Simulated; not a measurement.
# SmNb2, a composed functional +U: a self-consistent calculation at fixed positions

Program: an electronic-structure code (development build), plane waves with its own PAW datasets. The cell is a known structure type with other elements put in, at an estimated volume. It was generated, and needn't be a real material.

## Input

Lengths are in Å, energies in eV and positions fractional. Keys for the starting density, mixing and convergence are left out.

```yaml
crystal:
  lattice:
    - [0.0, 3.27313177, 3.27313177]
    - [3.27313177, 0.0, 3.27313177]
    - [3.27313177, 3.27313177, 0.0]
  atoms:
    - { symbol: Sm, position: [0.0, 0.0, 0.0] }
    - { symbol: Nb, position: [0.25, 0.25, 0.25] }
    - { symbol: Nb, position: [0.75, 0.75, 0.75] }
kpoints:
  mp_grid: { grid: [5, 5, 5], shift: [0.0, 0.0, 0.0] }
magnetization:
  spin_polarized: false
scf:
  occupations: { method: fermi_dirac, width: 0.0972 }
hamiltonian:
  pseudopotentials: { kind: paw }
  xc: { exchange: { slater: 0.36, pbe: 0.64 }, correlation: pbesol }
  hubbard:
    projectors: all-electron-ortho-atomic
    sites:
      - { species: Nb, l: d, u: 3.54, j: 0.62 }
      - { species: Sm, l: f, u: 4.95, j: 0.43 }
basis:
  ecutwfc: 420
```

## Result

- Free energy: -17151.0066 eV per cell, -5717.0022 eV per atom (its zero depends on the PAW datasets)
- Energy extrapolated to zero smearing: -17150.9430 eV per cell
- Valence electrons: 42
- k-points at the start of the run: 63 (the crystal's symmetry wasn't imposed)
- Spin: not polarised

Electrons near each atom are the smooth valence density's integral over a sphere (radii in Å: Sm 1.40, Nb 1.40). The spheres may overlap, only waves up to 11 Å⁻¹ are summed, and the values aren't ionic charges.

| Atom | Electrons |
|---|---|
| Sm 1 | 14.41 |
| Nb 2 | 11.31 |
| Nb 3 | 11.31 |

Eigenvalues of the Hubbard occupation matrices (for one spin):

- Sm 1 4f: 0.00 0.01 0.01 0.01 0.92 0.93 0.93
- Nb 2 4d: 0.36 0.36 0.36 0.47 0.47
- Nb 3 4d: 0.36 0.36 0.36 0.47 0.47

Long-wave Fourier components of the smooth valence density, as its integral over the cell times exp(-iG·r), in electrons:

| h k l | d, Å | Re | Im |
|---|---|---|---|
| 1 1 1 | 3.780 | 10.6 | 0.00 |
| 0 0 1 | 3.780 | 10.6 | 0.00 |
| 0 1 0 | 3.780 | 10.6 | 0.00 |
| 1 0 0 | 3.780 | 10.6 | 0.00 |
| 0 1 1 | 3.273 | -5.24 | 0.00 |
| 1 0 1 | 3.273 | -5.24 | 0.00 |
| 1 1 0 | 3.273 | -5.24 | 0.00 |
| 1 2 1 | 2.314 | 16.0 | 0.00 |
| 2 1 1 | 2.314 | 16.0 | 0.00 |
| 0 1 -1 | 2.314 | 16.0 | 0.00 |
| 1 0 -1 | 2.314 | 16.0 | 0.00 |
| 1 1 2 | 2.314 | 16.0 | 0.00 |
| 1 -1 0 | 2.314 | 16.0 | 0.00 |
| 0 2 1 | 1.974 | 4.78 | 0.00 |

This state isn't known to be the ground state.
